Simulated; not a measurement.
# SrFeO3, a composed functional: a self-consistent calculation at fixed positions

Program: an electronic-structure code (development build), plane waves with its own PAW datasets. The cell is a known structure type with other elements put in, at an estimated volume. It was generated, and needn't be a real material.

## Input

Lengths are in Å, energies in eV and positions fractional. Keys for the starting density, mixing and convergence are left out.

```yaml
crystal:
  lattice:
    - [3.81823, 0.0, 0.0]
    - [0.0, 3.81823, 0.0]
    - [0.0, 0.0, 3.81823]
  atoms:
    - { symbol: Sr, position: [0.0, 0.0, 0.0], spin: 0.0 }
    - { symbol: Fe, position: [0.5, 0.5, 0.5], spin: 4.0 }
    - { symbol: O, position: [0.0, 0.5, 0.5], spin: 0.0 }
    - { symbol: O, position: [0.5, 0.0, 0.5], spin: 0.0 }
    - { symbol: O, position: [0.5, 0.5, 0.0], spin: 0.0 }
kpoints:
  mp_grid: { grid: [3, 3, 3], shift: [0, 0, 0] }
magnetization:
  spin_polarized: true
scf:
  occupations: { method: fermi_dirac }
hamiltonian:
  pseudopotentials: { kind: paw }
  xc:
    exchange: pbe
    correlation: pbe
    exx: { coeff: 0.277, omega: 0.198 }
basis:
  ecutwfc: 420
```

## Result

The hybrid ran on the mesh above. Its free energy and density were then corrected to a 5×5×5 mesh, by adding the change that a PBE run showed between the two meshes.

- Free energy: -9730.2526 eV per cell, -1946.0505 eV per atom (its zero depends on the PAW datasets)
- Valence electrons: 44
- k-points at the start of the run: 4
- Spin: collinear
- Total spin moment of the cell: about 4.1 μB

Electrons near each atom are the smooth valence density's integral over a sphere (radii in Å: Sr 1.40, Fe 1.40, O 0.95). The spheres may overlap, only waves up to 11 Å⁻¹ are summed, and the values aren't ionic charges. The spin moments are the program's own, from other spheres that don't overlap.

| Atom | Electrons | Spin moment, μB |
|---|---|---|
| Sr 1 | 8.07 | 0.00 |
| Fe 2 | 16.63 | 3.53 |
| O 3 | 5.74 | 0.03 |
| O 4 | 5.74 | 0.03 |
| O 5 | 5.74 | 0.03 |

Long-wave Fourier components of the smooth valence density, as its integral over the cell times exp(-iG·r), in electrons:

| h k l | d, Å | Re | Im |
|---|---|---|---|
| 0 0 1 | 3.818 | -11.6 | 0.00 |
| 0 1 0 | 3.818 | -11.6 | 0.00 |
| 1 0 0 | 3.818 | -11.6 | 0.00 |
| 0 1 1 | 2.700 | 10.2 | 0.00 |
| 0 1 -1 | 2.700 | 10.2 | 0.00 |
| 1 0 1 | 2.700 | 10.2 | 0.00 |
| 1 0 -1 | 2.700 | 10.2 | 0.00 |
| 1 1 0 | 2.700 | 10.2 | 0.00 |
| 1 -1 0 | 2.700 | 10.2 | 0.00 |
| 1 1 1 | 2.204 | 4.20 | 0.00 |
| 1 1 -1 | 2.204 | 4.20 | 0.00 |
| 1 -1 1 | 2.204 | 4.20 | 0.00 |
| 1 -1 -1 | 2.204 | 4.20 | 0.00 |
| 0 0 2 | 1.909 | 18.4 | 0.00 |

This state isn't known to be the ground state.
